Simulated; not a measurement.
# Au2I6Ni2, PBE: a self-consistent calculation at fixed positions

Program: an electronic-structure code (development build), plane waves with its own PAW datasets. The cell is a known structure type with other elements put in, then strained and with its atoms displaced. It was generated, and needn't be a real material.

## Input

Lengths are in Å, energies in eV and positions fractional. Keys for the starting density, mixing and convergence are left out.

```yaml
crystal:
  lattice:
    - [-0.032699, 7.777661, 0.135399]
    - [8.020676, -0.032699, 0.057268]
    - [3.952192, 3.773662, -5.699835]
  atoms:
    - { symbol: Au, position: [0.005417, 0.992914, 0.969415] }
    - { symbol: Au, position: [0.509689, 0.553453, 0.98469] }
    - { symbol: I, position: [0.253676, 0.237585, 0.995499] }
    - { symbol: I, position: [0.193565, 0.778893, 0.005404] }
    - { symbol: I, position: [0.730229, 0.743575, 0.029899] }
    - { symbol: I, position: [0.755364, 0.176146, 0.03032] }
    - { symbol: I, position: [0.709293, 0.693857, 0.565032] }
    - { symbol: I, position: [0.291204, 0.313733, 0.418551] }
    - { symbol: Ni, position: [0.738143, 0.219633, 0.564396] }
    - { symbol: Ni, position: [0.230627, 0.754834, 0.513628] }
kpoints:
  mp_grid: { grid: [3, 3, 3], shift: [0.0, 0.0, 0.0] }
magnetization:
  spin_polarized: false
scf:
  occupations: { method: fermi_dirac }
  lower_state_search: "off"
hamiltonian:
  pseudopotentials: { kind: paw }
  xc: pbe
basis:
  ecutwfc: 420
```

## Result

- Free energy: -83046.2760 eV per cell, -8304.6276 eV per atom (its zero depends on the PAW datasets)
- Energy extrapolated to zero smearing: -83045.9455 eV per cell
- Valence electrons: 176
- k-points at the start of the run: 14
- Spin: not polarised

Electrons near each atom are the smooth valence density's integral over a sphere (radii in Å: Au 1.40, I 1.40, Ni 1.38). The spheres may overlap, only waves up to 11 Å⁻¹ are summed, and the values aren't ionic charges.

| Atom | Electrons |
|---|---|
| Au 1 | 18.29 |
| Au 2 | 18.05 |
| I 3 | 15.01 |
| I 4 | 15.36 |
| I 5 | 15.18 |
| I 6 | 15.16 |
| I 7 | 15.14 |
| I 8 | 15.12 |
| Ni 9 | 16.68 |
| Ni 10 | 16.68 |

Long-wave Fourier components of the smooth valence density, as its integral over the cell times exp(-iG·r), in electrons:

| h k l | d, Å | Re | Im |
|---|---|---|---|
| 0 1 0 | 6.640 | 3.54 | 8.24 |
| 1 0 0 | 6.561 | -3.34 | 1.34 |
| 0 1 1 | 6.550 | 10.2 | 7.69 |
| 1 0 1 | 6.355 | -3.19 | 2.95 |
| 0 0 1 | 5.793 | 32.6 | 5.73 |
| 1 -1 0 | 5.606 | 31.7 | 2.47 |
| 1 1 1 | 5.558 | 26.7 | 5.89 |
| 1 1 0 | 4.082 | 35.9 | 5.08 |
| 1 -1 -1 | 4.059 | 35.3 | 6.04 |
| 0 2 1 | 4.010 | 34.1 | -10.8 |
| 1 -1 1 | 3.999 | 38.9 | -1.57 |
| 1 1 2 | 3.943 | 31.2 | -5.15 |
| 2 0 1 | 3.887 | 35.6 | -3.98 |
| 1 0 -1 | 3.507 | 17.0 | -0.13 |

This state isn't known to be the ground state.
